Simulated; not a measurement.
# ReO6Sr2Tl, PBE +U: a self-consistent calculation at fixed positions

Program: an electronic-structure code (development build), plane waves with its own PAW datasets. The cell is a known structure type with other elements put in, at an estimated volume. It was generated, and needn't be a real material.

## Input

Lengths are in Å, energies in eV and positions fractional. Keys for the starting density, mixing and convergence are left out.

```yaml
crystal:
  lattice:
    - [0.0, 5.77515, 0.0]
    - [5.77515, 0.0, 0.0]
    - [2.887575, 2.887575, -4.143749]
  atoms:
    - { symbol: Re, position: [0.5, 0.5, 0.0] }
    - { symbol: O, position: [0.257, 0.257, 0.486] }
    - { symbol: O, position: [0.743, 0.743, 0.514] }
    - { symbol: O, position: [0.2238, 0.2934, 0.0] }
    - { symbol: O, position: [0.2934, 0.7762, 0.0] }
    - { symbol: O, position: [0.7762, 0.7066, 0.0] }
    - { symbol: O, position: [0.7066, 0.2238, 0.0] }
    - { symbol: Sr, position: [0.75, 0.25, 0.5] }
    - { symbol: Sr, position: [0.25, 0.75, 0.5] }
    - { symbol: Tl, position: [0.0, 0.0, 0.0] }
kpoints:
  mp_grid: { grid: [4, 4, 4], shift: [0.0, 0.0, 0.0] }
magnetization:
  spin_polarized: true
  magnetic_field: -9.59
scf:
  occupations: { method: tetrahedron }
hamiltonian:
  pseudopotentials: { kind: paw }
  xc: pbe
  hubbard:
    projectors: all-electron-ortho-atomic
    sites: [{ species: Re, l: d, u_eff: 0.64 }]
basis:
  ecutwfc: 420
```

## Result

- Free energy: -32807.3290 eV per cell, -3280.7329 eV per atom (its zero depends on the PAW datasets)
- Valence electrons: 84
- k-points at the start of the run: 36 (the crystal's symmetry wasn't imposed)
- Spin: collinear
- Total spin moment of the cell: about -2.0 μB

Electrons near each atom are the smooth valence density's integral over a sphere (radii in Å: Re 1.40, O 0.95, Sr 1.40, Tl 1.40). The spheres may overlap, only waves up to 11 Å⁻¹ are summed, and the values aren't ionic charges. The spin moments are the program's own, from other spheres that don't overlap.

| Atom | Electrons | Spin moment, μB |
|---|---|---|
| Re 1 | 14.09 | -0.95 |
| O 2 | 5.70 | -0.04 |
| O 3 | 5.70 | -0.04 |
| O 4 | 5.71 | -0.04 |
| O 5 | 5.71 | -0.04 |
| O 6 | 5.71 | -0.04 |
| O 7 | 5.71 | -0.04 |
| Sr 8 | 7.99 | -0.01 |
| Sr 9 | 7.99 | -0.01 |
| Tl 10 | 11.68 | -0.01 |

Eigenvalues of the Hubbard occupation matrices (spin up; spin down):

- Re 1 5d: 0.30 0.30 0.31 0.39 0.39; 0.42 0.42 0.78 0.81 0.81

Long-wave Fourier components of the smooth valence density, as its integral over the cell times exp(-iG·r), in electrons:

| h k l | d, Å | Re | Im |
|---|---|---|---|
| 0 1 0 | 4.738 | -3.21 | 0.00 |
| 0 1 1 | 4.738 | -3.21 | 0.00 |
| 1 0 0 | 4.738 | -3.21 | 0.00 |
| 1 0 1 | 4.738 | -3.21 | 0.00 |
| 0 0 1 | 4.144 | 17.4 | 0.00 |
| 1 1 1 | 4.084 | 16.3 | 0.00 |
| 1 -1 0 | 4.084 | 16.3 | 0.00 |
| 1 1 0 | 2.909 | 13.7 | 0.00 |
| 1 1 2 | 2.909 | 13.7 | 0.00 |
| 1 -1 1 | 2.909 | 13.7 | 0.00 |
| 1 -1 -1 | 2.909 | 13.7 | 0.00 |
| 0 2 1 | 2.888 | 16.1 | 0.00 |
| 2 0 1 | 2.888 | 16.1 | 0.00 |
| 0 1 2 | 2.492 | -0.69 | 0.00 |

This state isn't known to be the ground state.
